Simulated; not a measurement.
# Li4C2O6, PBE: a self-consistent calculation at fixed positions

Program: an electronic-structure code (development build), plane waves with its own PAW datasets. The cell is strained, with displaced atoms. It was generated, and needn't be a real material.

## Input

Lengths are in Å, energies in eV and positions fractional. Keys for the starting density, mixing and convergence are left out.

```yaml
crystal:
  lattice:
    - [4.188558, 2.492885, -0.000791]
    - [4.207463, -2.524667, 0.007224]
    - [2.609603, -0.000829, -5.684038]
  atoms:
    - { symbol: Li, position: [0.6465, 0.746304, 0.16408] }
    - { symbol: Li, position: [0.254973, 0.352247, 0.340934] }
    - { symbol: Li, position: [0.341474, 0.244389, 0.836335] }
    - { symbol: Li, position: [0.745603, 0.62516, 0.683814] }
    - { symbol: C, position: [0.05815, 0.931499, 0.765075] }
    - { symbol: C, position: [0.936676, 0.080579, 0.253709] }
    - { symbol: O, position: [0.321919, 0.6677, 0.740692] }
    - { symbol: O, position: [0.693083, 0.310581, 0.252737] }
    - { symbol: O, position: [0.079519, 0.208044, 0.696488] }
    - { symbol: O, position: [0.788729, 0.911695, 0.810314] }
    - { symbol: O, position: [0.947762, 0.79472, 0.294388] }
    - { symbol: O, position: [0.184775, 0.08107, 0.182285] }
kpoints:
  mp_grid: { grid: [4, 4, 3], shift: [0.0, 0.0, 0.0] }
magnetization:
  spin_polarized: false
scf:
  occupations: { method: fermi_dirac }
  lower_state_search: "off"
hamiltonian:
  pseudopotentials: { kind: paw }
  xc: pbe
basis:
  ecutwfc: 420
```

## Result

- Free energy: -4731.3887 eV per cell, -394.2824 eV per atom (its zero depends on the PAW datasets)
- Energy extrapolated to zero smearing: -4731.3887 eV per cell
- Valence electrons: 56
- k-points at the start of the run: 26
- Spin: not polarised

Electrons near each atom are the smooth valence density's integral over a sphere (radii in Å: Li 1.40, C 1.06, O 0.95). The spheres may overlap, only waves up to 11 Å⁻¹ are summed, and the values aren't ionic charges.

| Atom | Electrons |
|---|---|
| Li 1 | 3.32 |
| Li 2 | 3.35 |
| Li 3 | 3.68 |
| Li 4 | 3.55 |
| C 5 | 5.70 |
| C 6 | 7.09 |
| O 7 | 5.91 |
| O 8 | 6.15 |
| O 9 | 5.96 |
| O 10 | 5.99 |
| O 11 | 5.98 |
| O 12 | 6.28 |

Long-wave Fourier components of the smooth valence density, as its integral over the cell times exp(-iG·r), in electrons:

| h k l | d, Å | Re | Im |
|---|---|---|---|
| 0 0 1 | 5.686 | 0.99 | 0.10 |
| 0 1 0 | 4.208 | 9.17 | -0.45 |
| 1 0 0 | 4.177 | 11.1 | -0.35 |
| 1 1 1 | 4.042 | -0.80 | -2.33 |
| 0 1 1 | 3.823 | -1.69 | -0.45 |
| 1 1 0 | 3.816 | 5.02 | -0.36 |
| 1 0 1 | 3.812 | 3.16 | -0.95 |
| 0 1 -1 | 3.066 | 8.95 | 1.22 |
| 1 0 -1 | 3.048 | -6.86 | 1.81 |
| 1 1 2 | 2.941 | -22.9 | -0.59 |
| 0 0 2 | 2.843 | -29.4 | -0.32 |
| 1 1 -1 | 2.692 | -0.80 | 1.44 |
| 1 0 2 | 2.652 | -9.55 | -0.84 |
| 0 1 2 | 2.651 | -6.82 | -0.12 |

This state isn't known to be the ground state.
